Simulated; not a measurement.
# La, PBEsol with spin-orbit coupling: a self-consistent calculation at fixed positions

Program: an electronic-structure code (development build), plane waves with its own PAW datasets. The cell matches entry 4031654 of the Crystallography Open Database, at 0.994 times its volume per atom.

## Input

Lengths are in Å, energies in eV and positions fractional. Keys for the starting density, mixing and convergence are left out.

```yaml
crystal:
  lattice:
    - [0.0, 2.64636747, 2.64636747]
    - [2.64636747, 0.0, 2.64636747]
    - [2.64636747, 2.64636747, 0.0]
  atoms:
    - { symbol: La, position: [0.0, 0.0, 0.0] }
kpoints:
  mp_grid: { grid: [6, 6, 6], shift: [0.0, 0.0, 0.0] }
magnetization:
  noncollinear: true
  spin_orbit: true
scf:
  occupations: { method: fermi_dirac, width: 0.0122 }
hamiltonian:
  pseudopotentials: { kind: paw_fr }
  xc: pbesol
basis:
  ecutwfc: 420
```

## Result

- Free energy: -6166.4771 eV per cell, -6166.4771 eV per atom (its zero depends on the PAW datasets)
- Energy extrapolated to zero smearing: -6166.4762 eV per cell
- Valence electrons: 11
- k-points at the start of the run: 16
- Spin: spinor wavefunctions, with every site's spin moment under 0.01 μB

Electrons near each atom are the smooth valence density's integral over a sphere (radii in Å: La 1.40). The spheres may overlap, only waves up to 11 Å⁻¹ are summed, and the values aren't ionic charges.

| Atom | Electrons |
|---|---|
| La 1 | 8.25 |

Long-wave Fourier components of the smooth valence density, as its integral over the cell times exp(-iG·r), in electrons:

| h k l | d, Å | Re | Im |
|---|---|---|---|
| 0 0 1 | 3.056 | 4.07 | 0.00 |
| 0 1 0 | 3.056 | 4.07 | 0.00 |
| 1 0 0 | 3.056 | 4.07 | 0.00 |
| 1 1 1 | 3.056 | 4.07 | 0.00 |
| 0 1 1 | 2.646 | 3.11 | 0.00 |
| 1 0 1 | 2.646 | 3.11 | 0.00 |
| 1 1 0 | 2.646 | 3.11 | 0.00 |
| 0 1 -1 | 1.871 | 1.09 | 0.00 |
| 1 0 -1 | 1.871 | 1.09 | 0.00 |
| 1 1 2 | 1.871 | 1.09 | 0.00 |
| 1 2 1 | 1.871 | 1.09 | 0.00 |
| 1 -1 0 | 1.871 | 1.09 | 0.00 |
| 2 1 1 | 1.871 | 1.09 | 0.00 |
| 0 1 2 | 1.596 | 0.31 | 0.00 |

This state isn't known to be the ground state.
